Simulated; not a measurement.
# Cs2Sm2Mn2Se6, a composed functional: a self-consistent calculation at fixed positions

Program: an electronic-structure code (development build), plane waves with its own PAW datasets. The cell is strained, with displaced atoms. It was generated, and needn't be a real material.

## Input

Lengths are in Å, energies in eV and positions fractional. Keys for the starting density, mixing and convergence are left out.

```yaml
crystal:
  lattice:
    - [4.271717, 0.031677, -0.015661]
    - [2.077455, -7.778687, 0.018601]
    - [0.041243, 0.037753, -11.115508]
  atoms:
    - { symbol: Cs, position: [0.699567, 0.53984, 0.747589] }
    - { symbol: Cs, position: [0.23648, 0.480808, 0.253734] }
    - { symbol: Sm, position: [0.987128, 0.000836, 0.998758] }
    - { symbol: Sm, position: [0.998436, 0.003858, 0.4991] }
    - { symbol: Mn, position: [0.464738, 0.071644, 0.747776] }
    - { symbol: Mn, position: [0.530929, 0.941107, 0.262106] }
    - { symbol: Se, position: [0.374902, 0.233343, 0.944657] }
    - { symbol: Se, position: [0.607598, 0.763282, 0.450001] }
    - { symbol: Se, position: [0.625884, 0.763211, 0.043746] }
    - { symbol: Se, position: [0.412968, 0.237928, 0.566039] }
    - { symbol: Se, position: [0.027924, 0.882305, 0.753507] }
    - { symbol: Se, position: [0.976192, 0.113111, 0.25882] }
kpoints:
  mp_grid: { grid: [4, 3, 2], shift: [0.5, 0.0, 0.0] }
magnetization:
  spin_polarized: false
scf:
  occupations: { method: fermi_dirac, width: 0.0611 }
  lower_state_search: "off"
hamiltonian:
  pseudopotentials: { kind: paw }
  xc: { exchange: { slater: 0.39, pbe: 0.61 }, correlation: pbe }
total_charge: -2
basis:
  ecutwfc: 420
```

## Result

- Free energy: -67685.3251 eV per cell, -5640.4438 eV per atom (its zero depends on the PAW datasets)
- Energy extrapolated to zero smearing: -67684.8805 eV per cell
- Valence electrons: 178
- k-points at the start of the run: 12
- Spin: not polarised

Electrons near each atom are the smooth valence density's integral over a sphere (radii in Å: Cs 1.40, Sm 1.40, Mn 1.40, Se 1.40). The spheres may overlap, only waves up to 11 Å⁻¹ are summed, and the values aren't ionic charges.

| Atom | Electrons |
|---|---|
| Cs 1 | 6.71 |
| Cs 2 | 6.72 |
| Sm 3 | 13.78 |
| Sm 4 | 13.79 |
| Mn 5 | 14.38 |
| Mn 6 | 14.31 |
| Se 7 | 15.09 |
| Se 8 | 15.08 |
| Se 9 | 15.05 |
| Se 10 | 15.12 |
| Se 11 | 15.10 |
| Se 12 | 15.15 |

Long-wave Fourier components of the smooth valence density, as its integral over the cell times exp(-iG·r), in electrons:

| h k l | d, Å | Re | Im |
|---|---|---|---|
| 0 0 1 | 11.115 | -1.57 | 2.64 |
| 0 1 0 | 7.794 | 67.7 | -0.14 |
| 0 1 -1 | 6.402 | -9.22 | 0.78 |
| 0 1 1 | 6.361 | 7.52 | 0.32 |
| 0 0 2 | 5.558 | 2.86 | 3.86 |
| 0 1 -2 | 4.539 | -2.95 | -0.93 |
| 0 1 2 | 4.511 | -7.74 | 6.05 |
| 1 0 0 | 4.135 | -16.6 | 1.57 |
| 1 1 0 | 4.104 | -16.9 | 2.21 |
| 0 2 0 | 3.897 | -0.84 | -3.30 |
| 1 0 1 | 3.887 | 13.6 | -4.43 |
| 1 0 -1 | 3.865 | -7.81 | 2.92 |
| 1 1 1 | 3.856 | -23.9 | 0.91 |
| 1 1 -1 | 3.843 | 18.2 | 0.21 |

This state isn't known to be the ground state.
